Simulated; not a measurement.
# K2Au2S2, PBE with spin-orbit coupling: a self-consistent calculation at fixed positions

Program: an electronic-structure code (development build), plane waves with its own PAW datasets. The cell matches entry 1510204 of the Crystallography Open Database, at 1.002 times its volume per atom.

## Input

Lengths are in Å, energies in eV and positions fractional. Keys for the starting density, mixing and convergence are left out.

```yaml
crystal:
  lattice:
    - [3.154053, 3.927557, 0.0]
    - [3.154053, -3.927557, 0.0]
    - [0.0, 0.0, -6.524247]
  atoms:
    - { symbol: K, position: [0.373, 0.627, 0.75] }
    - { symbol: K, position: [0.627, 0.373, 0.25] }
    - { symbol: Au, position: [0.0, 0.0, 0.0] }
    - { symbol: Au, position: [0.0, 0.0, 0.5] }
    - { symbol: S, position: [0.792, 0.208, 0.75] }
    - { symbol: S, position: [0.208, 0.792, 0.25] }
kpoints:
  mp_grid: { grid: [4, 4, 3], shift: [0.0, 0.0, 0.5] }
magnetization:
  noncollinear: true
  spin_orbit: true
scf:
  occupations: { method: fermi_dirac }
hamiltonian:
  pseudopotentials: { kind: paw_fr }
  xc: pbe
total_charge: 1
basis:
  ecutwfc: 420
```

## Result

- Free energy: -31264.3654 eV per cell, -5210.7276 eV per atom (its zero depends on the PAW datasets)
- Energy extrapolated to zero smearing: -31264.3216 eV per cell
- Valence electrons: 67
- k-points at the start of the run: 14
- Spin: spinor wavefunctions, with every site's spin moment under 0.01 μB

Electrons near each atom are the smooth valence density's integral over a sphere (radii in Å: K 1.40, Au 1.40, S 1.32). The spheres may overlap, only waves up to 11 Å⁻¹ are summed, and the values aren't ionic charges.

| Atom | Electrons |
|---|---|
| K 1 | 7.81 |
| K 2 | 7.81 |
| Au 3 | 17.86 |
| Au 4 | 17.86 |
| S 5 | 5.35 |
| S 6 | 5.35 |

Long-wave Fourier components of the smooth valence density, as its integral over the cell times exp(-iG·r), in electrons:

| h k l | d, Å | Re | Im |
|---|---|---|---|
| 0 1 0 | 4.918 | 24.0 | 0.00 |
| 1 0 0 | 4.918 | 24.0 | 0.00 |
| 1 -1 0 | 3.928 | 21.5 | 0.00 |
| 0 1 1 | 3.928 | -1.71 | 0.00 |
| 0 1 -1 | 3.928 | 1.71 | 0.00 |
| 1 0 1 | 3.928 | 1.71 | 0.00 |
| 1 0 -1 | 3.928 | -1.71 | 0.00 |
| 1 -1 1 | 3.365 | -14.1 | 0.00 |
| 1 -1 -1 | 3.365 | 14.1 | 0.00 |
| 0 0 2 | 3.262 | 8.16 | 0.00 |
| 1 1 0 | 3.154 | 40.3 | 0.00 |
| 0 1 2 | 2.719 | 26.6 | 0.00 |
| 0 1 -2 | 2.719 | 26.6 | 0.00 |
| 1 0 2 | 2.719 | 26.6 | 0.00 |

This state isn't known to be the ground state.
